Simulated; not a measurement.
# KCd4P3, a composed functional: a self-consistent calculation at fixed positions

Program: an electronic-structure code (development build), plane waves with its own PAW datasets. The cell matches entry 4326069 of the Crystallography Open Database, at 1.045 times its volume per atom.

## Input

Lengths are in Å, energies in eV and positions fractional. Keys for the starting density, mixing and convergence are left out.

```yaml
crystal:
  lattice:
    - [4.418291, 0.0, 0.0]
    - [-2.209146, 3.826358, 0.0]
    - [-2.209146, 1.275453, 11.969465]
  atoms:
    - { symbol: K, position: [0.5, 0.5, 0.5] }
    - { symbol: Cd, position: [0.09027, 0.90973, 0.27081] }
    - { symbol: Cd, position: [0.90973, 0.09027, 0.72919] }
    - { symbol: Cd, position: [0.30177, 0.69823, 0.90531] }
    - { symbol: Cd, position: [0.69823, 0.30177, 0.09469] }
    - { symbol: P, position: [0.22904, 0.77096, 0.68712] }
    - { symbol: P, position: [0.77096, 0.22904, 0.31288] }
    - { symbol: P, position: [0.0, 0.0, 0.0] }
kpoints:
  mp_grid: { grid: [3, 3, 1], shift: [0, 0, 0] }
magnetization:
  spin_polarized: false
scf:
  occupations: { method: fermi_dirac, width: 0.0919 }
hamiltonian:
  pseudopotentials: { kind: paw }
  xc:
    exchange: hjs_pbesol
    correlation: pbesol
    exx: { coeff: 0.233, omega: 0.238 }
basis:
  ecutwfc: 420
```

## Result

The hybrid ran on the mesh above. Its free energy and density were then corrected to a 5×5×2 mesh, by adding the change that a PBEsol run showed between the two meshes.

- Free energy: -36579.9876 eV per cell, -4572.4985 eV per atom (its zero depends on the PAW datasets)
- Valence electrons: 104
- k-points at the start of the run: 4
- Spin: not polarised

Electrons near each atom are the smooth valence density's integral over a sphere (radii in Å: K 1.40, Cd 1.40, P 1.39). The spheres may overlap, only waves up to 11 Å⁻¹ are summed, and the values aren't ionic charges.

| Atom | Electrons |
|---|---|
| K 1 | 7.84 |
| Cd 2 | 18.76 |
| Cd 3 | 18.76 |
| Cd 4 | 18.67 |
| Cd 5 | 18.67 |
| P 6 | 4.47 |
| P 7 | 4.47 |
| P 8 | 4.38 |

Long-wave Fourier components of the smooth valence density, as its integral over the cell times exp(-iG·r), in electrons:

| h k l | d, Å | Re | Im |
|---|---|---|---|
| 0 0 1 | 11.970 | 19.6 | 0.00 |
| 0 0 2 | 5.985 | -15.5 | 0.00 |
| 0 0 3 | 3.990 | 7.49 | 0.00 |
| 0 1 0 | 3.805 | 13.5 | 0.00 |
| 1 0 0 | 3.805 | 13.5 | 0.00 |
| 1 -1 -1 | 3.805 | 13.5 | 0.00 |
| 1 0 -1 | 3.742 | -7.88 | 0.00 |
| 0 1 1 | 3.742 | -7.88 | 0.00 |
| 1 -1 0 | 3.742 | -7.88 | 0.00 |
| 1 -1 -2 | 3.520 | 1.30 | 0.00 |
| 0 1 -1 | 3.520 | 1.30 | 0.00 |
| 1 0 1 | 3.520 | 1.30 | 0.00 |
| 0 1 2 | 3.377 | -56.9 | 0.00 |
| 1 0 -2 | 3.377 | -56.9 | 0.00 |

This state isn't known to be the ground state.
